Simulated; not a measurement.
# YCu, PBEsol: a self-consistent calculation at fixed positions

Program: an electronic-structure code (development build), plane waves with its own PAW datasets. The cell is a known structure type with other elements put in, at an estimated volume. It was generated, and needn't be a real material.

## Input

Lengths are in Å, energies in eV and positions fractional. Keys for the starting density, mixing and convergence are left out.

```yaml
crystal:
  lattice:
    - [3.539363, 0.0, 0.0]
    - [0.0, 3.539363, 0.0]
    - [0.0, 0.0, 3.539363]
  atoms:
    - { symbol: "Y", position: [0.5, 0.5, 0.5] }
    - { symbol: Cu, position: [0.0, 0.0, 0.0] }
kpoints:
  mp_grid: { grid: [5, 5, 5], shift: [0.5, 0.5, 0.5] }
magnetization:
  spin_polarized: false
scf:
  occupations: { method: fermi_dirac, width: 0.0142 }
  lower_state_search: "off"
hamiltonian:
  pseudopotentials: { kind: paw }
  xc: pbesol
basis:
  ecutwfc: 420
```

## Result

- Free energy: -10384.1685 eV per cell, -5192.0842 eV per atom (its zero depends on the PAW datasets)
- Energy extrapolated to zero smearing: -10384.1676 eV per cell
- Valence electrons: 30
- k-points at the start of the run: 10
- Spin: not polarised

Electrons near each atom are the smooth valence density's integral over a sphere (radii in Å: Y 1.40, Cu 1.40). The spheres may overlap, only waves up to 11 Å⁻¹ are summed, and the values aren't ionic charges.

| Atom | Electrons |
|---|---|
| Y 1 | 8.91 |
| Cu 2 | 18.44 |

Long-wave Fourier components of the smooth valence density, as its integral over the cell times exp(-iG·r), in electrons:

| h k l | d, Å | Re | Im |
|---|---|---|---|
| 0 0 1 | 3.539 | 9.42 | 0.00 |
| 0 1 0 | 3.539 | 9.42 | 0.00 |
| 1 0 0 | 3.539 | 9.42 | 0.00 |
| 0 1 1 | 2.503 | 17.3 | 0.00 |
| 0 1 -1 | 2.503 | 17.3 | 0.00 |
| 1 0 1 | 2.503 | 17.3 | 0.00 |
| 1 0 -1 | 2.503 | 17.3 | 0.00 |
| 1 1 0 | 2.503 | 17.3 | 0.00 |
| 1 -1 0 | 2.503 | 17.3 | 0.00 |
| 1 1 1 | 2.043 | 8.44 | 0.00 |
| 1 1 -1 | 2.043 | 8.44 | 0.00 |
| 1 -1 1 | 2.043 | 8.44 | 0.00 |
| 1 -1 -1 | 2.043 | 8.44 | 0.00 |
| 0 0 2 | 1.770 | 12.3 | 0.00 |

This state isn't known to be the ground state.
